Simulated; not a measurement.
# Ti2O2, r2SCAN: a self-consistent calculation at fixed positions

Program: an electronic-structure code (development build), plane waves with its own PAW datasets. The cell is a known structure type with other elements put in, at an estimated volume. It was generated, and needn't be a real material.

## Input

Lengths are in Å, energies in eV and positions fractional. Keys for the starting density, mixing and convergence are left out.

```yaml
crystal:
  lattice:
    - [2.25775104, 2.25775104, 0.0]
    - [-2.25775104, 2.25775104, 0.0]
    - [0.0, 0.0, 4.51550208]
  atoms:
    - { symbol: Ti, position: [0.0, 0.0, 0.0], spin: 2.0 }
    - { symbol: Ti, position: [0.5, 0.5, 0.5], spin: -2.0 }
    - { symbol: O, position: [0.0, 0.0, 0.5] }
    - { symbol: O, position: [0.5, 0.5, 0.0] }
kpoints:
  mp_grid: { grid: [6, 6, 4], shift: [0.5, 0.5, 0.5] }
magnetization:
  spin_polarized: true
scf:
  occupations: { method: fermi_dirac, width: 0.0358 }
  lower_state_search: "off"
hamiltonian:
  pseudopotentials: { kind: paw }
  xc: r2scan
basis:
  ecutwfc: 500
```

## Result

- Free energy: -6150.2384 eV per cell, -1537.5596 eV per atom (its zero depends on the PAW datasets)
- Energy extrapolated to zero smearing: -6150.2317 eV per cell
- Valence electrons: 36
- k-points at the start of the run: 12
- Spin: collinear
- Total spin moment of the cell: about 0.0 μB

Electrons near each atom are the smooth valence density's integral over a sphere (radii in Å: Ti 1.40, O 0.95). The spheres may overlap, only waves up to 11 Å⁻¹ are summed, and the values aren't ionic charges. The spin moments are the program's own, from other spheres that don't overlap.

| Atom | Electrons | Spin moment, μB |
|---|---|---|
| Ti 1 | 10.92 | 1.06 |
| Ti 2 | 10.92 | -1.06 |
| O 3 | 5.72 | 0.01 |
| O 4 | 5.72 | -0.01 |

Long-wave Fourier components of the smooth valence density, as its integral over the cell times exp(-iG·r), in electrons:

| h k l | d, Å | Re | Im |
|---|---|---|---|
| 0 1 1 | 2.607 | 4.95 | 0.00 |
| 0 1 -1 | 2.607 | 4.95 | 0.00 |
| 1 0 1 | 2.607 | 4.95 | 0.00 |
| 1 0 -1 | 2.607 | 4.95 | 0.00 |
| 0 0 2 | 2.258 | 18.1 | 0.00 |
| 1 1 0 | 2.258 | 18.4 | 0.00 |
| 1 -1 0 | 2.258 | 18.4 | 0.00 |
| 0 2 0 | 1.597 | 11.0 | 0.00 |
| 1 1 2 | 1.597 | 11.0 | 0.00 |
| 1 1 -2 | 1.597 | 11.0 | 0.00 |
| 1 -1 2 | 1.597 | 11.0 | 0.00 |
| 1 -1 -2 | 1.597 | 11.0 | 0.00 |
| 2 0 0 | 1.597 | 11.0 | 0.00 |
| 0 1 3 | 1.361 | 1.88 | 0.00 |

This state isn't known to be the ground state.
